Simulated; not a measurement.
# Ge6Nb6Mg, PBEsol: a self-consistent calculation at fixed positions

Program: an electronic-structure code (development build), plane waves with its own PAW datasets. The cell is disordered. It was generated, and needn't be a real material.

## Input

Lengths are in Å, energies in eV and positions fractional. Keys for the starting density, mixing and convergence are left out.

```yaml
crystal:
  lattice:
    - [6.307739, 0.496347, 0.630274]
    - [-0.084523, 5.917402, 0.201615]
    - [0.664597, -0.178533, 6.161182]
  atoms:
    - { symbol: Ge, position: [0.039374, 0.969453, 0.827662] }
    - { symbol: Ge, position: [0.209842, 0.519643, 0.392234] }
    - { symbol: Nb, position: [0.64556, 0.950912, 0.304553] }
    - { symbol: Nb, position: [0.771008, 0.29032, 0.999581] }
    - { symbol: Nb, position: [0.16866, 0.474426, 0.001493] }
    - { symbol: Nb, position: [0.932929, 0.204949, 0.505397] }
    - { symbol: Nb, position: [0.386523, 0.734365, 0.65986] }
    - { symbol: Nb, position: [0.345068, 0.20979, 0.626592] }
    - { symbol: Ge, position: [0.450121, 0.051754, 0.983782] }
    - { symbol: Ge, position: [0.790184, 0.700728, 0.88744] }
    - { symbol: Mg, position: [0.124836, 0.891961, 0.193949] }
    - { symbol: Ge, position: [0.866754, 0.680136, 0.506733] }
    - { symbol: Ge, position: [0.624648, 0.453161, 0.388882] }
kpoints:
  mp_grid: { grid: [3, 3, 3], shift: [0.0, 0.5, 0.0] }
magnetization:
  spin_polarized: false
scf:
  occupations: { method: fermi_dirac }
  lower_state_search: "off"
hamiltonian:
  pseudopotentials: { kind: paw }
  xc: pbesol
basis:
  ecutwfc: 420
```

## Result

- Free energy: -54399.9363 eV per cell, -4184.6105 eV per atom (its zero depends on the PAW datasets)
- Energy extrapolated to zero smearing: -54399.7605 eV per cell
- Valence electrons: 172
- k-points at the start of the run: 14
- Spin: not polarised

Electrons near each atom are the smooth valence density's integral over a sphere (radii in Å: Ge 1.40, Nb 1.40, Mg 1.40). The spheres may overlap, only waves up to 11 Å⁻¹ are summed, and the values aren't ionic charges.

| Atom | Electrons |
|---|---|
| Ge 1 | 13.56 |
| Ge 2 | 13.61 |
| Nb 3 | 11.50 |
| Nb 4 | 11.58 |
| Nb 5 | 11.39 |
| Nb 6 | 11.49 |
| Nb 7 | 11.59 |
| Nb 8 | 11.65 |
| Ge 9 | 13.26 |
| Ge 10 | 13.26 |
| Mg 11 | 9.44 |
| Ge 12 | 13.51 |
| Ge 13 | 13.52 |

Long-wave Fourier components of the smooth valence density, as its integral over the cell times exp(-iG·r), in electrons:

| h k l | d, Å | Re | Im |
|---|---|---|---|
| 1 0 0 | 6.212 | 8.03 | 3.13 |
| 0 0 1 | 6.071 | -7.22 | 3.72 |
| 0 1 0 | 5.908 | -0.85 | 6.02 |
| 1 0 1 | 4.863 | 7.95 | 3.98 |
| 1 1 0 | 4.434 | -6.44 | 6.05 |
| 0 1 -1 | 4.256 | 23.4 | -12.1 |
| 0 1 1 | 4.212 | 15.6 | 6.83 |
| 1 -1 0 | 4.143 | 1.34 | -9.90 |
| 1 0 -1 | 3.959 | -3.51 | -5.69 |
| 1 1 1 | 3.840 | 5.90 | -4.57 |
| 1 -1 1 | 3.674 | -4.37 | 5.21 |
| 1 1 -1 | 3.368 | -15.4 | 5.72 |
| 1 -1 -1 | 3.215 | -17.6 | -22.4 |
| 2 0 0 | 3.106 | -10.8 | 1.74 |

This state isn't known to be the ground state.
